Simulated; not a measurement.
# Bi2O2Co2, PBE: a self-consistent calculation at fixed positions

Program: an electronic-structure code (development build), plane waves with its own PAW datasets. The cell is a known structure type with other elements put in, then strained and with its atoms displaced. It was generated, and needn't be a real material.

## Input

Lengths are in Å, energies in eV and positions fractional. Keys for the starting density, mixing and convergence are left out.

```yaml
crystal:
  lattice:
    - [3.544424, -0.00644, 0.012866]
    - [-0.00644, 3.435597, -0.005631]
    - [0.026617, -0.01165, 7.420528]
  atoms:
    - { symbol: Bi, position: [0.973402, 0.458324, 0.165517] }
    - { symbol: Bi, position: [0.453297, 0.001364, 0.847445] }
    - { symbol: O, position: [0.026078, 0.021939, 0.995472] }
    - { symbol: O, position: [0.493023, 0.550961, 0.012943] }
    - { symbol: Co, position: [0.030397, 0.515782, 0.653636] }
    - { symbol: Co, position: [0.483813, 0.037741, 0.356833] }
kpoints:
  mp_grid: { grid: [5, 5, 3], shift: [0.5, 0.0, 0.5] }
magnetization:
  spin_polarized: false
scf:
  occupations: { method: fermi_dirac }
  lower_state_search: "off"
hamiltonian:
  pseudopotentials: { kind: paw }
  xc: pbe
basis:
  ecutwfc: 420
```

## Result

- Free energy: -36168.9265 eV per cell, -6028.1544 eV per atom (its zero depends on the PAW datasets)
- Energy extrapolated to zero smearing: -36168.7736 eV per cell
- Valence electrons: 76
- k-points at the start of the run: 38
- Spin: not polarised

Electrons near each atom are the smooth valence density's integral over a sphere (radii in Å: Bi 1.40, O 0.95, Co 1.39). The spheres may overlap, only waves up to 11 Å⁻¹ are summed, and the values aren't ionic charges.

| Atom | Electrons |
|---|---|
| Bi 1 | 13.25 |
| Bi 2 | 13.49 |
| O 3 | 6.01 |
| O 4 | 5.92 |
| Co 5 | 16.24 |
| Co 6 | 16.25 |

Long-wave Fourier components of the smooth valence density, as its integral over the cell times exp(-iG·r), in electrons:

| h k l | d, Å | Re | Im |
|---|---|---|---|
| 0 0 1 | 7.420 | 6.43 | -0.25 |
| 0 0 2 | 3.710 | -6.34 | 0.67 |
| 1 0 0 | 3.544 | 0.01 | -6.12 |
| 0 1 0 | 3.436 | 0.20 | -3.39 |
| 1 0 1 | 3.207 | 4.52 | 8.03 |
| 1 0 -1 | 3.189 | -3.89 | -6.84 |
| 0 1 -1 | 3.121 | 5.48 | 7.18 |
| 0 1 1 | 3.114 | -4.64 | -5.46 |
| 1 0 2 | 2.572 | -0.61 | -32.1 |
| 1 0 -2 | 2.554 | -4.12 | 32.6 |
| 0 1 -2 | 2.525 | -0.05 | -31.9 |
| 0 1 2 | 2.517 | 5.09 | 35.3 |
| 0 0 3 | 2.474 | 16.5 | -1.19 |
| 1 -1 0 | 2.471 | -26.4 | -2.68 |

This state isn't known to be the ground state.
